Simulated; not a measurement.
# Ge8Mo4, LDA: a self-consistent calculation at fixed positions

Program: an electronic-structure code (development build), plane waves with its own PAW datasets. The cell is a crystal's, with a point defect. It was generated, and needn't be a real material.

## Input

Lengths are in Å, energies in eV and positions fractional. Keys for the starting density, mixing and convergence are left out.

```yaml
crystal:
  lattice:
    - [6.212561, 0.004883, -0.003346]
    - [0.002657, 3.375334, -0.02586]
    - [-0.004527, -0.064308, 8.679228]
  atoms:
    - { symbol: Ge, position: [0.861742, 0.162657, 0.015248] }
    - { symbol: Ge, position: [0.612836, 0.783602, 0.545394] }
    - { symbol: Mo, position: [0.388801, 0.270506, 0.469753] }
    - { symbol: Ge, position: [0.094124, 0.8208, 0.936762] }
    - { symbol: Mo, position: [0.229705, 0.319494, 0.165728] }
    - { symbol: Ge, position: [0.24153, 0.800407, 0.670138] }
    - { symbol: Mo, position: [0.750381, 0.216822, 0.338437] }
    - { symbol: Mo, position: [0.753687, 0.794547, 0.817324] }
    - { symbol: Ge, position: [0.014841, 0.271477, 0.601708] }
    - { symbol: Ge, position: [0.517022, 0.777955, 0.146449] }
    - { symbol: Ge, position: [0.422664, 0.276905, 0.896136] }
    - { symbol: Ge, position: [0.056561, 0.696631, 0.373648] }
kpoints:
  mp_grid: { grid: [3, 5, 2], shift: [0.0, 0.5, 0.5] }
magnetization:
  spin_polarized: false
scf:
  occupations: { method: fermi_dirac }
  lower_state_search: "off"
hamiltonian:
  pseudopotentials: { kind: paw }
  xc: lda
basis:
  ecutwfc: 420
```

## Result

- Free energy: -53089.3569 eV per cell, -4424.1131 eV per atom (its zero depends on the PAW datasets)
- Energy extrapolated to zero smearing: -53089.2375 eV per cell
- Valence electrons: 168
- k-points at the start of the run: 15
- Spin: not polarised

Electrons near each atom are the smooth valence density's integral over a sphere (radii in Å: Ge 1.40, Mo 1.40). The spheres may overlap, only waves up to 11 Å⁻¹ are summed, and the values aren't ionic charges.

| Atom | Electrons |
|---|---|
| Ge 1 | 13.96 |
| Ge 2 | 13.88 |
| Mo 3 | 13.30 |
| Ge 4 | 13.97 |
| Mo 5 | 12.98 |
| Ge 6 | 13.61 |
| Mo 7 | 12.89 |
| Mo 8 | 13.01 |
| Ge 9 | 13.49 |
| Ge 10 | 13.23 |
| Ge 11 | 13.11 |
| Ge 12 | 13.47 |

Long-wave Fourier components of the smooth valence density, as its integral over the cell times exp(-iG·r), in electrons:

| h k l | d, Å | Re | Im |
|---|---|---|---|
| 0 0 1 | 8.678 | -2.74 | 2.33 |
| 1 0 0 | 6.213 | 2.98 | -7.42 |
| 1 0 -1 | 5.054 | -0.72 | -2.35 |
| 1 0 1 | 5.049 | 3.69 | 5.37 |
| 0 0 2 | 4.339 | 19.0 | 2.49 |
| 1 0 -2 | 3.559 | 13.3 | -3.95 |
| 1 0 2 | 3.556 | -9.71 | 8.87 |
| 0 1 0 | 3.375 | 9.93 | 3.34 |
| 0 1 -1 | 3.162 | 18.9 | -10.4 |
| 0 1 1 | 3.130 | -2.62 | 4.50 |
| 2 0 0 | 3.106 | 3.83 | -6.10 |
| 1 1 0 | 2.968 | 0.51 | 8.07 |
| 1 -1 0 | 2.964 | 1.90 | 11.2 |
| 2 0 -1 | 2.925 | 0.52 | 18.1 |

This state isn't known to be the ground state.
